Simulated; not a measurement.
# S14, r2SCAN: a self-consistent calculation at fixed positions

Program: an electronic-structure code (development build), plane waves with its own PAW datasets. The cell is disordered. It was generated, and needn't be a real material.

## Input

Lengths are in Å, energies in eV and positions fractional. Keys for the starting density, mixing and convergence are left out.

```yaml
crystal:
  lattice:
    - [7.274799, -1.288269, -0.294906]
    - [1.662808, 6.769285, 0.397314]
    - [-0.459355, -0.746056, 5.582611]
  atoms:
    - { symbol: S, position: [0.18599, 0.22136, 0.935326] }
    - { symbol: S, position: [0.488414, 0.002049, 0.79502] }
    - { symbol: S, position: [0.60617, 0.278492, 0.159148] }
    - { symbol: S, position: [0.463646, 0.403734, 0.725493] }
    - { symbol: S, position: [0.043454, 0.741209, 0.478288] }
    - { symbol: S, position: [0.383474, 0.016622, 0.311144] }
    - { symbol: S, position: [0.809143, 0.485112, 0.619377] }
    - { symbol: S, position: [0.139456, 0.309808, 0.46229] }
    - { symbol: S, position: [0.914323, 0.473238, 0.103806] }
    - { symbol: S, position: [0.35874, 0.571319, 0.304043] }
    - { symbol: S, position: [0.220091, 0.78651, 0.933901] }
    - { symbol: S, position: [0.680133, 0.754655, 0.300327] }
    - { symbol: S, position: [0.850021, 0.880452, 0.880317] }
    - { symbol: S, position: [0.842183, 0.09141, 0.48477] }
kpoints:
  mp_grid: { grid: [3, 3, 3], shift: [0.5, 0.5, 0.0] }
magnetization:
  spin_polarized: false
scf:
  occupations: { method: fermi_dirac, width: 0.1392 }
  lower_state_search: "off"
hamiltonian:
  pseudopotentials: { kind: paw }
  xc: r2scan
basis:
  ecutwfc: 500
```

## Result

- Free energy: -12664.6442 eV per cell, -904.6174 eV per atom (its zero depends on the PAW datasets)
- Energy extrapolated to zero smearing: -12664.3023 eV per cell
- Valence electrons: 84
- k-points at the start of the run: 14
- Spin: not polarised

Electrons near each atom are the smooth valence density's integral over a sphere (radii in Å: S 1.32). The spheres may overlap, only waves up to 11 Å⁻¹ are summed, and the values aren't ionic charges.

| Atom | Electrons |
|---|---|
| S 1 | 4.88 |
| S 2 | 4.85 |
| S 3 | 4.86 |
| S 4 | 4.87 |
| S 5 | 4.90 |
| S 6 | 4.86 |
| S 7 | 4.85 |
| S 8 | 4.88 |
| S 9 | 4.87 |
| S 10 | 4.87 |
| S 11 | 4.84 |
| S 12 | 4.90 |
| S 13 | 4.85 |
| S 14 | 4.85 |

Long-wave Fourier components of the smooth valence density, as its integral over the cell times exp(-iG·r), in electrons:

| h k l | d, Å | Re | Im |
|---|---|---|---|
| 1 0 0 | 7.348 | -0.09 | -0.36 |
| 0 1 0 | 6.942 | -1.53 | -1.52 |
| 0 0 1 | 5.604 | -3.10 | -2.80 |
| 1 1 0 | 5.191 | -5.32 | 2.87 |
| 1 -1 0 | 4.914 | -0.97 | -4.12 |
| 1 0 -1 | 4.666 | -3.04 | -4.63 |
| 0 1 -1 | 4.555 | 1.18 | -3.16 |
| 1 0 1 | 4.272 | -2.26 | -0.87 |
| 0 1 1 | 4.189 | 3.87 | 2.96 |
| 1 1 -1 | 4.078 | 1.78 | -1.77 |
| 1 -1 -1 | 3.695 | -4.68 | -6.59 |
| 1 -1 1 | 3.694 | 1.08 | -1.28 |
| 2 0 0 | 3.674 | -1.79 | 5.45 |
| 1 1 1 | 3.585 | -3.08 | -0.15 |

This state isn't known to be the ground state.
